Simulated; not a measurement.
# Cl6Rb2NaP, a composed functional: a self-consistent calculation at fixed positions

Program: an electronic-structure code (development build), plane waves with its own PAW datasets. The cell is a known structure type with other elements put in, then strained and with its atoms displaced. It was generated, and needn't be a real material.

## Input

Lengths are in Å, energies in eV and positions fractional. Keys for the starting density, mixing and convergence are left out.

```yaml
crystal:
  lattice:
    - [0.010456, 5.355402, 5.288526]
    - [5.376859, -0.07069, 5.369671]
    - [5.327664, 5.387352, -0.021494]
  atoms:
    - { symbol: Cl, position: [0.74636, 0.24986, 0.243417] }
    - { symbol: Cl, position: [0.266998, 0.74239, 0.242274] }
    - { symbol: Cl, position: [0.252737, 0.740383, 0.750999] }
    - { symbol: Cl, position: [0.751846, 0.241553, 0.754242] }
    - { symbol: Cl, position: [0.243279, 0.239826, 0.752854] }
    - { symbol: Cl, position: [0.751643, 0.763697, 0.244845] }
    - { symbol: Rb, position: [0.245714, 0.240843, 0.253463] }
    - { symbol: Rb, position: [0.755536, 0.744774, 0.750169] }
    - { symbol: Na, position: [0.498421, 0.498351, 0.493544] }
    - { symbol: P, position: [0.991718, 0.999012, 0.998215] }
kpoints:
  mp_grid: { grid: [3, 3, 3], shift: [0.5, 0.5, 0.0] }
magnetization:
  spin_polarized: false
scf:
  occupations: { method: fermi_dirac }
  lower_state_search: "off"
hamiltonian:
  pseudopotentials: { kind: paw }
  xc: { exchange: r2scan, correlation: pbe }
basis:
  ecutwfc: 500
```

## Result

- Free energy: -15319.0642 eV per cell, -1531.9064 eV per atom (its zero depends on the PAW datasets)
- Energy extrapolated to zero smearing: -15319.0642 eV per cell
- Valence electrons: 74
- k-points at the start of the run: 14
- Spin: not polarised

Electrons near each atom are the smooth valence density's integral over a sphere (radii in Å: Cl 1.28, Rb 1.40, Na 1.40, P 1.39). The spheres may overlap, only waves up to 11 Å⁻¹ are summed, and the values aren't ionic charges.

| Atom | Electrons |
|---|---|
| Cl 1 | 6.18 |
| Cl 2 | 6.18 |
| Cl 3 | 6.18 |
| Cl 4 | 6.17 |
| Cl 5 | 6.18 |
| Cl 6 | 6.18 |
| Rb 7 | 7.44 |
| Rb 8 | 7.44 |
| Na 9 | 8.30 |
| P 10 | 3.59 |

Long-wave Fourier components of the smooth valence density, as its integral over the cell times exp(-iG·r), in electrons:

| h k l | d, Å | Re | Im |
|---|---|---|---|
| 0 1 0 | 6.271 | -3.67 | -0.02 |
| 0 0 1 | 6.195 | -3.53 | -0.28 |
| 1 1 1 | 6.163 | -3.97 | -0.32 |
| 1 0 0 | 6.146 | -4.53 | 0.02 |
| 1 0 1 | 5.406 | 9.19 | 1.89 |
| 0 1 1 | 5.347 | 9.15 | 0.11 |
| 1 1 0 | 5.339 | 9.28 | 0.02 |
| 0 1 -1 | 3.835 | 10.8 | 0.30 |
| 1 -1 0 | 3.815 | 10.8 | 1.12 |
| 1 2 1 | 3.799 | 10.8 | 1.20 |
| 1 1 2 | 3.788 | 10.7 | 0.54 |
| 2 1 1 | 3.763 | 10.7 | 1.83 |
| 1 0 -1 | 3.757 | 10.7 | -0.63 |
| 1 -1 1 | 3.280 | -4.94 | -0.16 |

This state isn't known to be the ground state.
